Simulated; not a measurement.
# I4OsV2Zr2Si2, r2SCAN: a self-consistent calculation at fixed positions

Program: an electronic-structure code (development build), plane waves with its own PAW datasets. The cell is a stack of two films. It was generated, and needn't be a real material.

## Input

Lengths are in Å, energies in eV and positions fractional. Keys for the starting density, mixing and convergence are left out.

```yaml
crystal:
  lattice:
    - [6.722127, -0.322898, 0.061621]
    - [0.182067, -4.094486, -0.146965]
    - [0.095988, 0.406008, 10.36609]
  atoms:
    - { symbol: I, position: [0.529049, 0.285033, 0.211868] }
    - { symbol: I, position: [0.079683, 0.404811, 0.43385] }
    - { symbol: Os, position: [0.295975, 0.859039, 0.312385] }
    - { symbol: I, position: [0.580104, 0.882615, 0.519546] }
    - { symbol: I, position: [0.06026, 0.924051, 0.165001] }
    - { symbol: V, position: [0.135265, 0.116104, 0.711075] }
    - { symbol: V, position: [0.057517, 0.689585, 0.890534] }
    - { symbol: Zr, position: [0.736592, 0.145589, 0.911516] }
    - { symbol: Zr, position: [0.400642, 0.561768, 0.748328] }
    - { symbol: Si, position: [0.330034, 0.161941, 0.868321] }
    - { symbol: Si, position: [0.81266, 0.687096, 0.731318] }
kpoints:
  mp_grid: { grid: [3, 5, 2], shift: [0.0, 0.0, 0.5] }
magnetization:
  spin_polarized: false
scf:
  occupations: { method: fermi_dirac, width: 0.037 }
  lower_state_search: "off"
hamiltonian:
  pseudopotentials: { kind: paw }
  xc: r2scan
basis:
  ecutwfc: 500
```

## Result

- Free energy: -57006.1348 eV per cell, -5182.3759 eV per atom (its zero depends on the PAW datasets)
- Energy extrapolated to zero smearing: -57006.1104 eV per cell
- Valence electrons: 142
- k-points at the start of the run: 15
- Spin: not polarised

Electrons near each atom are the smooth valence density's integral over a sphere (radii in Å: I 1.40, Os 1.40, V 1.40, Zr 1.40, Si 1.40). The spheres may overlap, only waves up to 11 Å⁻¹ are summed, and the values aren't ionic charges.

| Atom | Electrons |
|---|---|
| I 1 | 15.11 |
| I 2 | 15.10 |
| Os 3 | 15.09 |
| I 4 | 15.11 |
| I 5 | 15.45 |
| V 6 | 12.29 |
| V 7 | 12.20 |
| Zr 8 | 9.95 |
| Zr 9 | 10.39 |
| Si 10 | 4.06 |
| Si 11 | 3.40 |

Long-wave Fourier components of the smooth valence density, as its integral over the cell times exp(-iG·r), in electrons:

| h k l | d, Å | Re | Im |
|---|---|---|---|
| 0 0 1 | 10.343 | -6.51 | -4.85 |
| 1 0 0 | 6.700 | 4.39 | -25.0 |
| 1 0 1 | 5.684 | 3.57 | 12.1 |
| 1 0 -1 | 5.564 | 17.6 | 2.26 |
| 0 0 2 | 5.171 | -21.3 | 13.4 |
| 1 0 2 | 4.141 | 11.6 | 30.9 |
| 0 1 0 | 4.072 | 16.1 | 3.51 |
| 1 0 -2 | 4.048 | -0.09 | 13.9 |
| 0 1 -1 | 3.891 | 4.74 | 5.14 |
| 0 1 1 | 3.694 | 0.44 | -10.2 |
| 1 1 0 | 3.634 | 7.83 | 5.60 |
| 1 1 -1 | 3.489 | 27.2 | 33.0 |
| 0 0 3 | 3.448 | -23.4 | 5.75 |
| 1 1 1 | 3.370 | 30.4 | 13.0 |

This state isn't known to be the ground state.
